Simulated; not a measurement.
# Al2F6Ni5Nd, PBE: a self-consistent calculation at fixed positions

Program: an electronic-structure code (development build), plane waves with its own PAW datasets. The cell is a stack of two films. It was generated, and needn't be a real material.

## Input

Lengths are in Å, energies in eV and positions fractional. Keys for the starting density, mixing and convergence are left out.

```yaml
crystal:
  lattice:
    - [4.890155, -0.02704, 0.017366]
    - [-2.421658, -4.247517, -0.019897]
    - [0.031754, 0.023677, 8.988186]
  atoms:
    - { symbol: Al, position: [0.156051, 0.066227, 0.056189] }
    - { symbol: Al, position: [0.832024, 0.418192, 0.314496] }
    - { symbol: F, position: [0.50772, 0.182109, 0.178887] }
    - { symbol: F, position: [0.931384, 0.755312, 0.178089] }
    - { symbol: F, position: [0.072694, 0.318344, 0.180093] }
    - { symbol: F, position: [0.1615, 0.656861, 0.412569] }
    - { symbol: F, position: [0.735887, 0.08644, 0.403664] }
    - { symbol: F, position: [0.605416, 0.531818, 0.40183] }
    - { symbol: Ni, position: [0.415462, 0.524524, 0.830706] }
    - { symbol: Ni, position: [0.081153, 0.855679, 0.832522] }
    - { symbol: Ni, position: [0.756328, 0.695249, 0.608916] }
    - { symbol: Ni, position: [0.25881, 0.699462, 0.601751] }
    - { symbol: Ni, position: [0.252687, 0.204705, 0.604512] }
    - { symbol: Nd, position: [0.749833, 0.186978, 0.821687] }
kpoints:
  mp_grid: { grid: [4, 4, 2], shift: [0.0, 0.0, 0.5] }
magnetization:
  spin_polarized: false
scf:
  occupations: { method: fermi_dirac }
  lower_state_search: "off"
hamiltonian:
  pseudopotentials: { kind: paw }
  xc: pbe
basis:
  ecutwfc: 420
```

## Result

- Free energy: -42458.6149 eV per cell, -3032.7582 eV per atom (its zero depends on the PAW datasets)
- Energy extrapolated to zero smearing: -42458.2020 eV per cell
- Valence electrons: 152
- k-points at the start of the run: 16
- Spin: not polarised

Electrons near each atom are the smooth valence density's integral over a sphere (radii in Å: Al 1.40, F 0.96, Ni 1.38, Nd 1.40). The spheres may overlap, only waves up to 11 Å⁻¹ are summed, and the values aren't ionic charges.

| Atom | Electrons |
|---|---|
| Al 1 | 3.31 |
| Al 2 | 5.56 |
| F 3 | 6.78 |
| F 4 | 6.81 |
| F 5 | 6.78 |
| F 6 | 6.86 |
| F 7 | 6.79 |
| F 8 | 6.81 |
| Ni 9 | 17.61 |
| Ni 10 | 17.84 |
| Ni 11 | 17.75 |
| Ni 12 | 18.20 |
| Ni 13 | 17.55 |
| Nd 14 | 11.57 |

Long-wave Fourier components of the smooth valence density, as its integral over the cell times exp(-iG·r), in electrons:

| h k l | d, Å | Re | Im |
|---|---|---|---|
| 0 0 1 | 8.988 | -25.4 | 40.6 |
| 0 0 2 | 4.494 | -15.6 | -8.21 |
| 1 0 0 | 4.262 | 3.75 | -16.8 |
| 0 1 0 | 4.261 | -11.7 | 17.6 |
| 1 -1 0 | 4.221 | 16.5 | -10.3 |
| 0 1 -1 | 3.858 | 25.2 | -9.26 |
| 1 0 1 | 3.856 | 22.3 | 0.09 |
| 1 0 -1 | 3.845 | -12.9 | 7.54 |
| 0 1 1 | 3.842 | -9.65 | -15.1 |
| 1 -1 1 | 3.834 | -1.32 | 14.5 |
| 1 -1 -1 | 3.808 | -3.80 | -19.2 |
| 0 1 -2 | 3.100 | -1.25 | 5.83 |
| 1 0 2 | 3.098 | -14.2 | -6.20 |
| 1 -1 2 | 3.090 | -9.60 | -7.55 |

This state isn't known to be the ground state.
